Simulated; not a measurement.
# IrMn3N, a composed functional: a self-consistent calculation at fixed positions

Program: an electronic-structure code (development build), plane waves with its own PAW datasets. The cell is strained, with displaced atoms. It was generated, and needn't be a real material.

## Input

Lengths are in Å, energies in eV and positions fractional. Keys for the starting density, mixing and convergence are left out.

```yaml
crystal:
  lattice:
    - [3.946522, -0.007237, -0.016628]
    - [-0.007237, 3.981231, -0.038389]
    - [-0.016628, -0.038389, 3.884359]
  atoms:
    - { symbol: Ir, position: [0.981829, 0.003374, 0.993488], spin: 1.0 }
    - { symbol: Mn, position: [0.992337, 0.491688, 0.498694], spin: 4.5 }
    - { symbol: Mn, position: [0.531207, 0.00552, 0.523139], spin: 4.5 }
    - { symbol: Mn, position: [0.533924, 0.479242, 0.993749], spin: 4.5 }
    - { symbol: "N", position: [0.490864, 0.510792, 0.487937] }
kpoints:
  mp_grid: { grid: [3, 3, 3], shift: [0, 0, 0] }
magnetization:
  spin_polarized: true
scf:
  occupations: { method: fermi_dirac }
hamiltonian:
  pseudopotentials: { kind: paw }
  xc:
    exchange: pbe
    correlation: pbe
    exx: { coeff: 0.222, omega: 0.322 }
basis:
  ecutwfc: 420
```

## Result

The hybrid ran on the mesh above. Its free energy and density were then corrected to a 5×5×5 mesh, by adding the change that a PBE run showed between the two meshes.

- Free energy: -24016.0669 eV per cell, -4803.2134 eV per atom (its zero depends on the PAW datasets)
- Valence electrons: 67
- k-points at the start of the run: 14
- Spin: collinear
- Total spin moment of the cell: about 4.1 μB

Electrons near each atom are the smooth valence density's integral over a sphere (radii in Å: Ir 1.40, Mn 1.40, N 1.02). The spheres may overlap, only waves up to 11 Å⁻¹ are summed, and the values aren't ionic charges. The spin moments are the program's own, from other spheres that don't overlap.

| Atom | Electrons | Spin moment, μB |
|---|---|---|
| Ir 1 | 16.06 | 0.23 |
| Mn 2 | 14.83 | -3.27 |
| Mn 3 | 14.81 | 3.35 |
| Mn 4 | 14.92 | 3.27 |
| N 5 | 5.20 | -0.03 |

Long-wave Fourier components of the smooth valence density, as its integral over the cell times exp(-iG·r), in electrons:

| h k l | d, Å | Re | Im |
|---|---|---|---|
| 0 1 0 | 3.981 | -3.30 | -2.60 |
| 1 0 0 | 3.946 | -3.05 | 6.65 |
| 0 0 1 | 3.884 | -3.31 | 2.30 |
| 1 -1 0 | 2.808 | 2.01 | 0.00 |
| 0 1 -1 | 2.807 | 2.63 | -2.65 |
| 1 1 0 | 2.797 | 2.79 | 1.30 |
| 1 0 -1 | 2.780 | 2.79 | 2.20 |
| 1 0 1 | 2.756 | 1.90 | -0.26 |
| 0 1 1 | 2.753 | 2.75 | 0.90 |
| 1 1 -1 | 2.291 | 29.9 | -0.39 |
| 1 -1 1 | 2.284 | 29.1 | -4.34 |
| 1 -1 -1 | 2.267 | 29.1 | -2.85 |
| 1 1 1 | 2.249 | 28.7 | -1.77 |
| 0 2 0 | 1.990 | 29.8 | 1.64 |

This state isn't known to be the ground state.
